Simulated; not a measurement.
# Li2P2O4H4, r2SCAN: a self-consistent calculation at fixed positions

Program: an electronic-structure code (development build), plane waves with its own PAW datasets. The cell is a crystal's, with a point defect. It was generated, and needn't be a real material.

## Input

Lengths are in Å, energies in eV and positions fractional. Keys for the starting density, mixing and convergence are left out.

```yaml
crystal:
  lattice:
    - [0.04878, 5.302193, 0.112718]
    - [4.636004, -2.608129, 0.009084]
    - [1.95549, -0.113055, -6.148949]
  atoms:
    - { symbol: Li, position: [0.24316, 0.989918, 0.00043] }
    - { symbol: Li, position: [0.746836, 0.999597, 0.005456] }
    - { symbol: P, position: [0.808545, 0.620744, 0.738112] }
    - { symbol: O, position: [0.194065, 0.389581, 0.268308] }
    - { symbol: H, position: [0.65878, 0.679868, 0.586868] }
    - { symbol: H, position: [0.973539, 0.30402, 0.427801] }
    - { symbol: H, position: [0.340316, 0.308114, 0.416614] }
    - { symbol: H, position: [0.027833, 0.68358, 0.579676] }
    - { symbol: P, position: [0.909479, 0.827024, 0.853796] }
    - { symbol: O, position: [0.086952, 0.171235, 0.141738] }
    - { symbol: O, position: [0.645976, 0.286392, 0.844993] }
    - { symbol: O, position: [0.355491, 0.713005, 0.151366] }
kpoints:
  mp_grid: { grid: [4, 4, 3], shift: [0.0, 0.0, 0.0] }
magnetization:
  spin_polarized: false
scf:
  occupations: { method: gaussian, width: 0.0684 }
  lower_state_search: "off"
hamiltonian:
  pseudopotentials: { kind: paw }
  xc: r2scan
basis:
  ecutwfc: 500
```

## Result

- Free energy: -4240.8801 eV per cell, -353.4067 eV per atom (its zero depends on the PAW datasets)
- Energy extrapolated to zero smearing: -4240.8793 eV per cell
- Valence electrons: 44
- k-points at the start of the run: 26
- Spin: not polarised

Electrons near each atom are the smooth valence density's integral over a sphere (radii in Å: Li 1.40, P 1.39, O 0.95, H 0.66). The spheres may overlap, only waves up to 11 Å⁻¹ are summed, and the values aren't ionic charges.

| Atom | Electrons |
|---|---|
| Li 1 | 4.02 |
| Li 2 | 4.04 |
| P 3 | 8.15 |
| O 4 | 5.67 |
| H 5 | 0.88 |
| H 6 | 0.45 |
| H 7 | 0.48 |
| H 8 | 0.77 |
| P 9 | 6.09 |
| O 10 | 5.62 |
| O 11 | 5.93 |
| O 12 | 5.61 |

Long-wave Fourier components of the smooth valence density, as its integral over the cell times exp(-iG·r), in electrons:

| h k l | d, Å | Re | Im |
|---|---|---|---|
| 0 0 1 | 6.172 | 13.7 | -2.37 |
| 1 0 0 | 4.617 | 4.58 | -2.43 |
| 1 -1 0 | 4.496 | 4.25 | 2.68 |
| 0 1 0 | 4.460 | -1.01 | -2.25 |
| 0 1 1 | 4.247 | 3.29 | -0.48 |
| 1 -1 -1 | 3.997 | -17.5 | 2.48 |
| 1 0 1 | 3.916 | -17.4 | -2.52 |
| 1 0 -1 | 3.510 | 15.8 | 1.68 |
| 1 -1 1 | 3.355 | 15.0 | -1.66 |
| 0 1 -1 | 3.200 | 8.43 | -2.06 |
| 0 0 2 | 3.086 | -5.43 | -2.17 |
| 0 1 2 | 2.973 | 12.5 | 0.38 |
| 1 -1 -2 | 2.793 | -8.45 | -0.17 |
| 1 0 2 | 2.712 | -7.87 | 0.25 |

This state isn't known to be the ground state.
